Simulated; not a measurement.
# Sn3Rh3Cu3, PBE: a self-consistent calculation at fixed positions

Program: an electronic-structure code (development build), plane waves with its own PAW datasets. The cell is a known structure type with other elements put in, then strained and with its atoms displaced. It was generated, and needn't be a real material.

## Input

Lengths are in Å, energies in eV and positions fractional. Keys for the starting density, mixing and convergence are left out.

```yaml
crystal:
  lattice:
    - [3.405521, 6.017456, -0.031139]
    - [-3.627795, 6.145786, -0.053184]
    - [0.010793, -0.023835, 3.482677]
  atoms:
    - { symbol: Sn, position: [0.7461, 0.277241, 0.507152] }
    - { symbol: Sn, position: [0.249977, 0.00204, 0.52153] }
    - { symbol: Sn, position: [0.963498, 0.768882, 0.545706] }
    - { symbol: Rh, position: [0.395979, 0.28302, 0.504427] }
    - { symbol: Rh, position: [0.686038, 0.664203, 0.461156] }
    - { symbol: Cu, position: [0.446505, 0.597959, 0.995321] }
    - { symbol: Cu, position: [0.58741, 0.979975, 0.016816] }
    - { symbol: Cu, position: [0.960141, 0.445702, 0.957173] }
    - { symbol: Rh, position: [0.01682, 0.992878, 0.989584] }
kpoints:
  mp_grid: { grid: [3, 3, 5], shift: [0.0, 0.0, 0.5] }
magnetization:
  spin_polarized: false
scf:
  occupations: { method: fermi_dirac }
  lower_state_search: "off"
hamiltonian:
  pseudopotentials: { kind: paw }
  xc: pbe
basis:
  ecutwfc: 420
```

## Result

- Free energy: -57154.4625 eV per cell, -6350.4958 eV per atom (its zero depends on the PAW datasets)
- Energy extrapolated to zero smearing: -57154.3740 eV per cell
- Valence electrons: 150
- k-points at the start of the run: 23
- Spin: not polarised

Electrons near each atom are the smooth valence density's integral over a sphere (radii in Å: Sn 1.40, Rh 1.40, Cu 1.40). The spheres may overlap, only waves up to 11 Å⁻¹ are summed, and the values aren't ionic charges.

| Atom | Electrons |
|---|---|
| Sn 1 | 12.61 |
| Sn 2 | 12.64 |
| Sn 3 | 12.58 |
| Rh 4 | 16.28 |
| Rh 5 | 16.62 |
| Cu 6 | 18.41 |
| Cu 7 | 18.59 |
| Cu 8 | 18.51 |
| Rh 9 | 16.93 |

Long-wave Fourier components of the smooth valence density, as its integral over the cell times exp(-iG·r), in electrons:

| h k l | d, Å | Re | Im |
|---|---|---|---|
| 0 1 0 | 6.184 | 2.03 | 5.29 |
| 1 1 0 | 6.078 | -3.80 | -8.77 |
| 1 0 0 | 5.992 | -6.21 | 13.6 |
| 1 2 0 | 3.567 | 8.42 | 12.8 |
| 1 -1 0 | 3.515 | 8.76 | -7.36 |
| 0 0 1 | 3.482 | 7.21 | 5.44 |
| 2 1 0 | 3.457 | 6.08 | -17.6 |
| 0 2 0 | 3.092 | 18.8 | -0.73 |
| 0 1 -1 | 3.050 | -1.81 | 10.2 |
| 1 1 -1 | 3.039 | 4.22 | -7.20 |
| 2 2 0 | 3.039 | 20.0 | -8.57 |
| 0 1 1 | 3.019 | 1.79 | 5.76 |
| 1 0 -1 | 3.013 | 0.60 | -8.31 |
| 1 0 1 | 3.009 | 6.26 | 8.55 |

This state isn't known to be the ground state.
